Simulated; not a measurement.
# O6Cr2, LDA: a self-consistent calculation at fixed positions

Program: an electronic-structure code (development build), plane waves with its own PAW datasets. The cell is strained, with displaced atoms. It was generated, and needn't be a real material.

## Input

Lengths are in Å, energies in eV and positions fractional. Keys for the starting density, mixing and convergence are left out.

```yaml
crystal:
  lattice:
    - [2.40860671, 4.37491519, 0.02860478]
    - [2.41571879, -4.37889553, -0.02668065]
    - [-0.00230742, -0.03710462, -5.7982073]
  atoms:
    - { symbol: O, position: [0.15521368, 0.47061122, 0.74841961] }
    - { symbol: O, position: [0.46438005, 0.1501847, 0.24175578] }
    - { symbol: Cr, position: [0.89718924, 0.08797249, 0.75794883], spin: 3.0 }
    - { symbol: Cr, position: [0.09723826, 0.90287336, 0.24529487], spin: 3.0 }
    - { symbol: O, position: [0.8772549, 0.87587907, 0.99913288] }
    - { symbol: O, position: [0.88899716, 0.8932367, 0.50062427] }
    - { symbol: O, position: [0.66268272, 0.20308716, 0.73603875] }
    - { symbol: O, position: [0.20732987, 0.64690132, 0.24701456] }
kpoints:
  mp_grid: { grid: [4, 4, 3], shift: [0.5, 0.0, 0.5] }
magnetization:
  spin_polarized: true
scf:
  occupations: { method: fermi_dirac }
hamiltonian:
  pseudopotentials: { kind: paw }
  xc: lda
basis:
  ecutwfc: 420
```

## Result

- Free energy: -9971.6497 eV per cell, -1246.4562 eV per atom (its zero depends on the PAW datasets)
- Energy extrapolated to zero smearing: -9971.6456 eV per cell
- Valence electrons: 64
- k-points at the start of the run: 24
- Spin: collinear, with every site's spin moment under 0.01 μB

Electrons near each atom are the smooth valence density's integral over a sphere (radii in Å: O 0.95, Cr 1.40). The spheres may overlap, only waves up to 11 Å⁻¹ are summed, and the values aren't ionic charges.

| Atom | Electrons |
|---|---|
| O 1 | 5.54 |
| O 2 | 5.62 |
| Cr 3 | 16.45 |
| Cr 4 | 16.21 |
| O 5 | 5.73 |
| O 6 | 5.65 |
| O 7 | 5.64 |
| O 8 | 5.53 |

Long-wave Fourier components of the smooth valence density, as its integral over the cell times exp(-iG·r), in electrons:

| h k l | d, Å | Re | Im |
|---|---|---|---|
| 0 0 1 | 5.798 | 0.78 | 0.04 |
| 1 -1 0 | 4.377 | 4.21 | 0.65 |
| 0 1 0 | 4.228 | 22.2 | 1.45 |
| 1 0 0 | 4.222 | 21.8 | 1.22 |
| 1 -1 -1 | 3.515 | 25.0 | -0.19 |
| 1 -1 1 | 3.472 | -23.9 | -0.06 |
| 0 1 1 | 3.425 | 16.5 | -2.30 |
| 1 0 -1 | 3.424 | 17.7 | -3.45 |
| 0 1 -1 | 3.407 | -15.8 | 3.45 |
| 1 0 1 | 3.402 | -16.9 | 3.30 |
| 0 0 2 | 2.899 | -26.2 | -1.06 |
| 1 -2 0 | 2.498 | 7.92 | -13.5 |
| 2 -1 0 | 2.495 | 6.99 | 13.1 |
| 1 -1 -2 | 2.431 | 13.5 | -1.38 |

This state isn't known to be the ground state.
